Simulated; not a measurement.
# Zr2Sr2H2, r2SCAN: a self-consistent calculation at fixed positions

Program: an electronic-structure code (development build), plane waves with its own PAW datasets. The cell is a known structure type with other elements put in, at an estimated volume. It was generated, and needn't be a real material.

## Input

Lengths are in Å, energies in eV and positions fractional. Keys for the starting density, mixing and convergence are left out.

```yaml
crystal:
  lattice:
    - [4.022093, 0.0, 0.0]
    - [0.0, 4.022093, 0.0]
    - [0.0, 0.0, 6.61138]
  atoms:
    - { symbol: Zr, position: [0.25, 0.25, 0.6578] }
    - { symbol: Zr, position: [0.75, 0.75, 0.3422] }
    - { symbol: Sr, position: [0.25, 0.25, 0.1767] }
    - { symbol: Sr, position: [0.75, 0.75, 0.8233] }
    - { symbol: H, position: [0.75, 0.25, 0.0] }
    - { symbol: H, position: [0.25, 0.75, 0.0] }
kpoints:
  mp_grid: { grid: [5, 5, 3], shift: [0.0, 0.0, 0.0] }
magnetization:
  spin_polarized: false
scf:
  occupations: { method: fermi_dirac, width: 0.0225 }
  lower_state_search: "off"
hamiltonian:
  pseudopotentials: { kind: paw }
  xc: r2scan
total_charge: 2
basis:
  ecutwfc: 500
```

## Result

- Free energy: -15551.2093 eV per cell, -2591.8682 eV per atom (its zero depends on the PAW datasets)
- Energy extrapolated to zero smearing: -15551.2009 eV per cell
- Valence electrons: 44
- k-points at the start of the run: 12
- Spin: not polarised

Electrons near each atom are the smooth valence density's integral over a sphere (radii in Å: Zr 1.40, Sr 1.40, H 0.66). The spheres may overlap, only waves up to 11 Å⁻¹ are summed, and the values aren't ionic charges.

| Atom | Electrons |
|---|---|
| Zr 1 | 9.73 |
| Zr 2 | 9.73 |
| Sr 3 | 8.21 |
| Sr 4 | 8.21 |
| H 5 | 0.64 |
| H 6 | 0.64 |

Long-wave Fourier components of the smooth valence density, as its integral over the cell times exp(-iG·r), in electrons:

| h k l | d, Å | Re | Im |
|---|---|---|---|
| 0 0 1 | 6.611 | -1.95 | 0.00 |
| 0 1 1 | 3.436 | 1.53 | 0.00 |
| 0 1 -1 | 3.436 | -1.53 | 0.00 |
| 1 0 1 | 3.436 | 1.53 | 0.00 |
| 1 0 -1 | 3.436 | -1.53 | 0.00 |
| 0 0 2 | 3.306 | -9.31 | 0.00 |
| 1 1 0 | 2.844 | -18.0 | 0.00 |
| 1 -1 0 | 2.844 | 18.0 | 0.00 |
| 1 1 1 | 2.613 | 3.18 | 0.00 |
| 1 1 -1 | 2.613 | 3.18 | 0.00 |
| 1 -1 1 | 2.613 | -3.18 | 0.00 |
| 1 -1 -1 | 2.613 | -3.18 | 0.00 |
| 0 1 2 | 2.554 | -14.7 | 0.00 |
| 0 1 -2 | 2.554 | 14.7 | 0.00 |

This state isn't known to be the ground state.
